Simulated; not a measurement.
# Bi8Th4, PBE: a self-consistent calculation at fixed positions

Program: an electronic-structure code (development build), plane waves with its own PAW datasets. The cell is strained, with displaced atoms. It was generated, and needn't be a real material.

## Input

Lengths are in Å, energies in eV and positions fractional. Keys for the starting density, mixing and convergence are left out.

```yaml
crystal:
  lattice:
    - [9.022131, 0.016877, 0.037033]
    - [0.008439, 4.562011, -0.013081]
    - [4.549393, -0.018639, 9.414398]
  atoms:
    - { symbol: Bi, position: [0.001693, 0.992616, 0.008021] }
    - { symbol: Bi, position: [0.512202, 0.939733, 0.992736] }
    - { symbol: Bi, position: [0.251266, 0.436078, 0.98321] }
    - { symbol: Bi, position: [0.749073, 0.491822, 0.037754] }
    - { symbol: Bi, position: [0.46726, 0.953335, 0.616021] }
    - { symbol: Bi, position: [0.896634, 0.983806, 0.604895] }
    - { symbol: Bi, position: [0.350292, 0.515954, 0.345014] }
    - { symbol: Bi, position: [0.80636, 0.552965, 0.400622] }
    - { symbol: Th, position: [0.11692, 0.981908, 0.300599] }
    - { symbol: Th, position: [0.614438, 0.978997, 0.29556] }
    - { symbol: Th, position: [0.134955, 0.480415, 0.72066] }
    - { symbol: Th, position: [0.649686, 0.54888, 0.69191] }
kpoints:
  mp_grid: { grid: [3, 4, 2], shift: [0.0, 0.5, 0.0] }
magnetization:
  spin_polarized: false
scf:
  occupations: { method: fermi_dirac }
  lower_state_search: "off"
hamiltonian:
  pseudopotentials: { kind: paw }
  xc: pbe
basis:
  ecutwfc: 420
```

## Result

- Free energy: -152108.9439 eV per cell, -12675.7453 eV per atom (its zero depends on the PAW datasets)
- Energy extrapolated to zero smearing: -152108.8623 eV per cell
- Valence electrons: 168
- k-points at the start of the run: 12
- Spin: not polarised

Electrons near each atom are the smooth valence density's integral over a sphere (radii in Å: Bi 1.40, Th 1.40). The spheres may overlap, only waves up to 11 Å⁻¹ are summed, and the values aren't ionic charges.

| Atom | Electrons |
|---|---|
| Bi 1 | 12.92 |
| Bi 2 | 12.84 |
| Bi 3 | 12.88 |
| Bi 4 | 12.91 |
| Bi 5 | 13.13 |
| Bi 6 | 13.17 |
| Bi 7 | 13.05 |
| Bi 8 | 13.18 |
| Th 9 | 8.52 |
| Th 10 | 8.59 |
| Th 11 | 8.39 |
| Th 12 | 8.78 |

Long-wave Fourier components of the smooth valence density, as the integral over the cell of the density times exp(-iG·r), in electrons:

| h k l | d, Å | Re | Im |
|---|---|---|---|
| 0 0 1 | 9.396 | 2.60 | -3.64 |
| 1 0 1 | 8.159 | 2.09 | -7.82 |
| 1 0 0 | 8.107 | -5.37 | 8.62 |
| 1 0 2 | 5.165 | 16.9 | 7.93 |
| 1 0 -1 | 5.126 | 2.72 | -9.15 |
| 0 0 2 | 4.698 | 22.9 | -3.04 |
| 0 1 0 | 4.562 | 0.53 | 11.9 |
| 2 0 1 | 4.511 | 2.63 | -4.38 |
| 0 1 -1 | 4.113 | -2.58 | -13.1 |
| 0 1 1 | 4.095 | -1.06 | -2.25 |
| 2 0 2 | 4.080 | 1.65 | 2.03 |
| 2 0 0 | 4.054 | -0.11 | 4.98 |
| 1 1 0 | 3.986 | -6.79 | -3.59 |
| 1 1 1 | 3.983 | -1.78 | -8.51 |

This state isn't known to be the ground state.
